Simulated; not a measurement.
# Ag4Nd2, PBE: a self-consistent calculation at fixed positions

Program: an electronic-structure code (development build), plane waves with its own PAW datasets. The cell is a known structure type with other elements put in, at an estimated volume. It was generated, and needn't be a real material.

## Input

Lengths are in Å, energies in eV and positions fractional. Keys for the starting density, mixing and convergence are left out.

```yaml
crystal:
  lattice:
    - [-2.402129, 3.870997, 3.947811]
    - [4.804258, 0.0, 0.0]
    - [2.402129, 3.870997, -3.947811]
  atoms:
    - { symbol: Ag, position: [0.21, 0.159, 0.892] }
    - { symbol: Ag, position: [0.608, 0.159, 0.29] }
    - { symbol: Ag, position: [0.79, 0.841, 0.108] }
    - { symbol: Ag, position: [0.392, 0.841, 0.71] }
    - { symbol: Nd, position: [0.797, 0.547, 0.703] }
    - { symbol: Nd, position: [0.203, 0.453, 0.297] }
kpoints:
  mp_grid: { grid: [3, 5, 3], shift: [0.0, 0.5, 0.0] }
magnetization:
  spin_polarized: false
scf:
  occupations: { method: fermi_dirac }
  lower_state_search: "off"
hamiltonian:
  pseudopotentials: { kind: paw }
  xc: pbe
basis:
  ecutwfc: 420
```

## Result

- Free energy: -45022.2188 eV per cell, -7503.7031 eV per atom (its zero depends on the PAW datasets)
- Energy extrapolated to zero smearing: -45021.5097 eV per cell
- Valence electrons: 104
- k-points at the start of the run: 16
- Spin: not polarised

Electrons near each atom are the smooth valence density's integral over a sphere (radii in Å: Ag 1.40, Nd 1.40). The spheres may overlap, only waves up to 11 Å⁻¹ are summed, and the values aren't ionic charges.

| Atom | Electrons |
|---|---|
| Ag 1 | 18.12 |
| Ag 2 | 18.12 |
| Ag 3 | 18.12 |
| Ag 4 | 18.12 |
| Nd 5 | 11.44 |
| Nd 6 | 11.44 |

Long-wave Fourier components of the smooth valence density, as its integral over the cell times exp(-iG·r), in electrons:

| h k l | d, Å | Re | Im |
|---|---|---|---|
| 0 0 1 | 5.528 | 11.4 | 0.00 |
| 1 0 0 | 5.528 | -11.4 | 0.00 |
| 0 1 0 | 4.104 | 15.7 | 0.00 |
| 1 -1 -1 | 4.104 | 15.7 | 0.00 |
| 1 0 -1 | 3.948 | -10.3 | 0.00 |
| 1 0 1 | 3.871 | 30.2 | 0.00 |
| 0 1 -1 | 2.838 | 20.6 | 0.00 |
| 1 1 0 | 2.838 | -20.6 | 0.00 |
| 1 -1 -2 | 2.838 | 20.6 | 0.00 |
| 2 -1 -1 | 2.838 | -20.6 | 0.00 |
| 0 1 2 | 2.816 | 32.4 | 0.00 |
| 1 1 1 | 2.816 | 32.4 | 0.00 |
| 2 -1 0 | 2.816 | 32.4 | 0.00 |
| 1 -1 1 | 2.816 | 32.4 | 0.00 |

This state isn't known to be the ground state.
